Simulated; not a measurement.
# Ga4Hf4, a composed functional: a self-consistent calculation at fixed positions

Program: an electronic-structure code (development build), plane waves with its own PAW datasets. The cell is a known structure type with other elements put in, at an estimated volume. It was generated, and needn't be a real material.

## Input

Lengths are in Å, energies in eV and positions fractional. Keys for the starting density, mixing and convergence are left out.

```yaml
crystal:
  lattice:
    - [7.073666, 0.0, 0.0]
    - [0.0, 3.873112, 0.0]
    - [0.0, 0.0, 5.363007]
  atoms:
    - { symbol: Ga, position: [0.04, 0.25, 0.63] }
    - { symbol: Ga, position: [0.46, 0.75, 0.13] }
    - { symbol: Ga, position: [0.54, 0.25, 0.87] }
    - { symbol: Ga, position: [0.96, 0.75, 0.37] }
    - { symbol: Hf, position: [0.178, 0.25, 0.124] }
    - { symbol: Hf, position: [0.322, 0.75, 0.624] }
    - { symbol: Hf, position: [0.678, 0.25, 0.376] }
    - { symbol: Hf, position: [0.822, 0.75, 0.876] }
kpoints:
  mp_grid: { grid: [2, 3, 2], shift: [0, 0, 0] }
magnetization:
  spin_polarized: false
scf:
  occupations: { method: fermi_dirac, width: 0.1391 }
hamiltonian:
  pseudopotentials: { kind: paw }
  xc:
    exchange: hjs_pbesol
    correlation: pbesol
    exx: { coeff: 0.185, omega: 0.2 }
basis:
  ecutwfc: 420
```

## Result

The hybrid ran on the mesh above. Its free energy and density were then corrected to a 3×5×4 mesh, by adding the change that a PBEsol run showed between the two meshes.

- Free energy: -77499.8866 eV per cell, -9687.4858 eV per atom (its zero depends on the PAW datasets)
- Valence electrons: 156
- k-points at the start of the run: 8
- Spin: not polarised

Electrons near each atom are the smooth valence density's integral over a sphere (radii in Å: Ga 1.40, Hf 1.40). The spheres may overlap, only waves up to 11 Å⁻¹ are summed, and the values aren't ionic charges.

| Atom | Electrons |
|---|---|
| Ga 1 | 12.59 |
| Ga 2 | 12.59 |
| Ga 3 | 12.59 |
| Ga 4 | 12.59 |
| Hf 5 | 23.90 |
| Hf 6 | 23.90 |
| Hf 7 | 23.90 |
| Hf 8 | 23.90 |

Long-wave Fourier components of the smooth valence density, as its integral over the cell times exp(-iG·r), in electrons:

| h k l | d, Å | Re | Im |
|---|---|---|---|
| 1 0 1 | 4.274 | -2.35 | 0.00 |
| 1 0 -1 | 4.274 | -2.35 | 0.00 |
| 2 0 0 | 3.537 | -12.5 | 0.00 |
| 0 1 1 | 3.140 | -22.8 | 0.00 |
| 0 1 -1 | 3.140 | 22.8 | 0.00 |
| 2 0 1 | 2.953 | -25.1 | 0.00 |
| 2 0 -1 | 2.953 | 25.1 | 0.00 |
| 1 1 1 | 2.870 | -36.9 | 0.00 |
| 1 1 -1 | 2.870 | -36.9 | 0.00 |
| 1 -1 1 | 2.870 | 36.9 | 0.00 |
| 1 -1 -1 | 2.870 | 36.9 | 0.00 |
| 0 0 2 | 2.682 | -1.37 | 0.00 |
| 2 1 0 | 2.612 | -65.3 | 0.00 |
| 2 -1 0 | 2.612 | 65.3 | 0.00 |

This state isn't known to be the ground state.
